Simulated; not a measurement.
# Ag4O4Rb4, PBE: a self-consistent calculation at fixed positions

Program: an electronic-structure code (development build), plane waves with its own PAW datasets. The cell is strained, with displaced atoms. It was generated, and needn't be a real material.

## Input

Lengths are in Å, energies in eV and positions fractional. Keys for the starting density, mixing and convergence are left out.

```yaml
crystal:
  lattice:
    - [-0.013487, 0.038776, 5.467363]
    - [5.002879, -4.849433, 2.687479]
    - [5.066739, 4.899807, -2.711325]
  atoms:
    - { symbol: Ag, position: [0.145935, 0.996371, 0.292393] }
    - { symbol: Ag, position: [0.148208, 0.704815, 0.008819] }
    - { symbol: Ag, position: [0.854063, 0.001711, 0.707741] }
    - { symbol: Ag, position: [0.856582, 0.290446, 0.003342] }
    - { symbol: O, position: [0.999274, 0.29145, 0.289754] }
    - { symbol: O, position: [0.283882, 0.711535, 0.284335] }
    - { symbol: O, position: [0.993336, 0.710598, 0.710635] }
    - { symbol: O, position: [0.711362, 0.286444, 0.713351] }
    - { symbol: Rb, position: [0.180865, 0.318132, 0.682649] }
    - { symbol: Rb, position: [0.497962, 0.320133, 0.31324] }
    - { symbol: Rb, position: [0.819905, 0.681841, 0.313349] }
    - { symbol: Rb, position: [0.496354, 0.685212, 0.682367] }
kpoints:
  mp_grid: { grid: [4, 3, 3], shift: [0.5, 0.5, 0.0] }
magnetization:
  spin_polarized: false
scf:
  occupations: { method: fermi_dirac }
  lower_state_search: "off"
hamiltonian:
  pseudopotentials: { kind: paw }
  xc: pbe
basis:
  ecutwfc: 420
```

## Result

- Free energy: -45700.0735 eV per cell, -3808.3395 eV per atom (its zero depends on the PAW datasets)
- Energy extrapolated to zero smearing: -45700.0734 eV per cell
- Valence electrons: 136
- k-points at the start of the run: 18
- Spin: not polarised

Electrons near each atom are the smooth valence density's integral over a sphere (radii in Å: Ag 1.40, O 0.95, Rb 1.40). The spheres may overlap, only waves up to 11 Å⁻¹ are summed, and the values aren't ionic charges.

| Atom | Electrons |
|---|---|
| Ag 1 | 18.28 |
| Ag 2 | 18.30 |
| Ag 3 | 18.30 |
| Ag 4 | 18.25 |
| O 5 | 5.62 |
| O 6 | 5.67 |
| O 7 | 5.60 |
| O 8 | 5.63 |
| Rb 9 | 7.52 |
| Rb 10 | 7.52 |
| Rb 11 | 7.52 |
| Rb 12 | 7.52 |

Long-wave Fourier components of the smooth valence density, as the integral over the cell of the density times exp(-iG·r), in electrons:

| h k l | d, Å | Re | Im |
|---|---|---|---|
| 0 0 1 | 7.054 | 8.11 | -1.48 |
| 0 1 0 | 6.982 | 7.42 | 0.17 |
| 0 1 1 | 5.035 | -10.5 | 0.56 |
| 0 1 -1 | 4.894 | -12.6 | -0.87 |
| 1 0 -1 | 4.814 | 40.1 | 0.69 |
| 1 0 0 | 4.802 | 40.1 | -0.30 |
| 1 1 0 | 4.795 | 39.8 | 0.34 |
| 1 1 -1 | 4.744 | 38.4 | 1.08 |
| 0 0 2 | 3.527 | -27.6 | -2.60 |
| 0 2 0 | 3.491 | -26.6 | -0.15 |
| 1 1 1 | 3.476 | -8.34 | -0.85 |
| 1 -1 -1 | 3.474 | -8.31 | -0.50 |
| 1 0 -2 | 3.469 | -8.40 | 0.67 |
| 1 0 1 | 3.455 | -10.0 | -0.92 |

This state isn't known to be the ground state.
